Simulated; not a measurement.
# CH3F, PBE0: a self-consistent calculation at fixed positions

Program: an electronic-structure code (development build), plane waves with its own PAW datasets. The system is an isolated atom, molecule or cluster in a periodic box.

## Input

Lengths are in Å, energies in eV and positions fractional. Keys for the starting density, mixing and convergence are left out.

```yaml
crystal:
  lattice:
    - [10.596583, 0.0, 0.0]
    - [0.0, 10.594961, 0.0]
    - [0.0, 0.0, 10.520555]
  atoms:
    - { symbol: C, position: [0.504044991, 0.540596185, 0.516625333] }
    - { symbol: H, position: [0.417883356, 0.582052654, 0.562261461] }
    - { symbol: H, position: [0.582116644, 0.560656921, 0.579096735] }
    - { symbol: H, position: [0.512434863, 0.577264899, 0.420903265] }
    - { symbol: F, position: [0.484007067, 0.417947346, 0.512893729] }
kpoints:
  mp_grid: { grid: [1, 1, 1], shift: [0, 0, 0] }
magnetization:
  spin_polarized: false
scf:
  occupations: { method: fermi_dirac, width: 0.0891 }
hamiltonian:
  pseudopotentials: { kind: paw }
  xc: pbe0
basis:
  ecutwfc: 420
```

## Result

- Free energy: -1106.9518 eV per cell, -221.3904 eV per atom (its zero depends on the PAW datasets)
- Valence electrons: 14
- k-points at the start of the run: 1
- Spin: not polarised

Electrons near each atom are the smooth valence density's integral over a sphere (radii in Å: C 1.06, H 0.66, F 0.96). The spheres may overlap, only waves up to 11 Å⁻¹ are summed, and the values aren't ionic charges.

| Atom | Electrons |
|---|---|
| C 1 | 5.07 |
| H 2 | 0.86 |
| H 3 | 0.91 |
| H 4 | 0.90 |
| F 5 | 6.93 |

Long-wave Fourier components of the smooth valence density, as its integral over the cell times exp(-iG·r), in electrons:

| h k l | d, Å | Re | Im |
|---|---|---|---|
| 1 0 0 | 10.597 | -13.3 | -0.54 |
| 0 1 0 | 10.595 | -12.2 | -1.28 |
| 0 0 1 | 10.521 | -13.2 | 1.31 |
| 1 1 0 | 7.492 | 11.2 | 1.79 |
| 1 -1 0 | 7.492 | 11.9 | -0.94 |
| 1 0 1 | 7.466 | 12.6 | -0.62 |
| 1 0 -1 | 7.466 | 12.5 | 1.73 |
| 0 1 1 | 7.465 | 11.6 | 0.23 |
| 0 1 -1 | 7.465 | 11.5 | 2.55 |
| 1 1 1 | 6.103 | -10.8 | -0.86 |
| 1 1 -1 | 6.103 | -10.5 | -2.93 |
| 1 -1 1 | 6.103 | -11.2 | 2.06 |
| 1 -1 -1 | 6.103 | -11.4 | -0.04 |
| 2 0 0 | 5.298 | 11.4 | 1.02 |

This state isn't known to be the ground state.
